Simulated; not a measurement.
# PdCoO2, HSE06: a self-consistent calculation at fixed positions

Program: an electronic-structure code (development build), plane waves with its own PAW datasets. The cell matches entry 4515175 of the Crystallography Open Database, at 0.988 times its volume per atom.

## Input

Lengths are in Å, energies in eV and positions fractional. Keys for the starting density, mixing and convergence are left out.

```yaml
crystal:
  lattice:
    - [1.416579, 2.453585, 0.0]
    - [-1.416579, 2.453585, 0.0]
    - [0.0, -1.635723, 5.935193]
  atoms:
    - { symbol: Pd, position: [0.0, 0.0, 0.0], spin: 1.0 }
    - { symbol: Co, position: [0.5, 0.5, 0.5], spin: 3.0 }
    - { symbol: O, position: [0.11215, 0.11215, 0.33645], spin: 0.0 }
    - { symbol: O, position: [0.88785, 0.88785, 0.66355], spin: 0.0 }
kpoints:
  mp_grid: { grid: [5, 5, 2], shift: [0, 0, 0] }
magnetization:
  spin_polarized: true
scf:
  occupations: { method: fermi_dirac }
hamiltonian:
  pseudopotentials: { kind: paw }
  xc: hse06
basis:
  ecutwfc: 420
```

## Result

The hybrid ran on the mesh above. Its free energy and density were then corrected to a 7×7×3 mesh, by adding the change that a PBE run showed between the two meshes.

- Free energy: -13232.9823 eV per cell, -3308.2456 eV per atom (its zero depends on the PAW datasets)
- Valence electrons: 47
- k-points at the start of the run: 18
- Spin: collinear
- Total spin moment of the cell: about 0.4 μB

Electrons near each atom are the smooth valence density's integral over a sphere (radii in Å: Pd 1.40, Co 1.39, O 0.95). The spheres may overlap, only waves up to 11 Å⁻¹ are summed, and the values aren't ionic charges. The spin moments are the program's own, from other spheres that don't overlap.

| Atom | Electrons | Spin moment, μB |
|---|---|---|
| Pd 1 | 17.46 | 0.29 |
| Co 2 | 17.96 | 0.00 |
| O 3 | 5.80 | 0.01 |
| O 4 | 5.80 | 0.01 |

Long-wave Fourier components of the smooth valence density, as its integral over the cell times exp(-iG·r), in electrons:

| h k l | d, Å | Re | Im |
|---|---|---|---|
| 0 0 1 | 5.935 | -5.28 | 0.00 |
| 0 0 2 | 2.968 | 19.9 | 0.00 |
| 1 0 0 | 2.431 | 4.15 | 0.00 |
| 0 1 0 | 2.431 | 4.15 | 0.00 |
| 1 1 -1 | 2.431 | 4.12 | 0.00 |
| 1 0 -1 | 2.365 | 21.2 | 0.00 |
| 1 1 0 | 2.365 | 21.2 | 0.00 |
| 0 1 -1 | 2.365 | 21.2 | 0.00 |
| 1 0 1 | 2.149 | 12.1 | 0.00 |
| 0 1 1 | 2.149 | 12.1 | 0.00 |
| 1 1 -2 | 2.149 | 12.0 | 0.00 |
| 1 0 -2 | 2.020 | -7.73 | 0.00 |
| 0 1 -2 | 2.020 | -7.73 | 0.00 |
| 1 1 1 | 2.020 | -7.75 | 0.00 |

This state isn't known to be the ground state. A hybrid can settle in a wrong state on a partly filled d or f shell, so these values are doubtful.
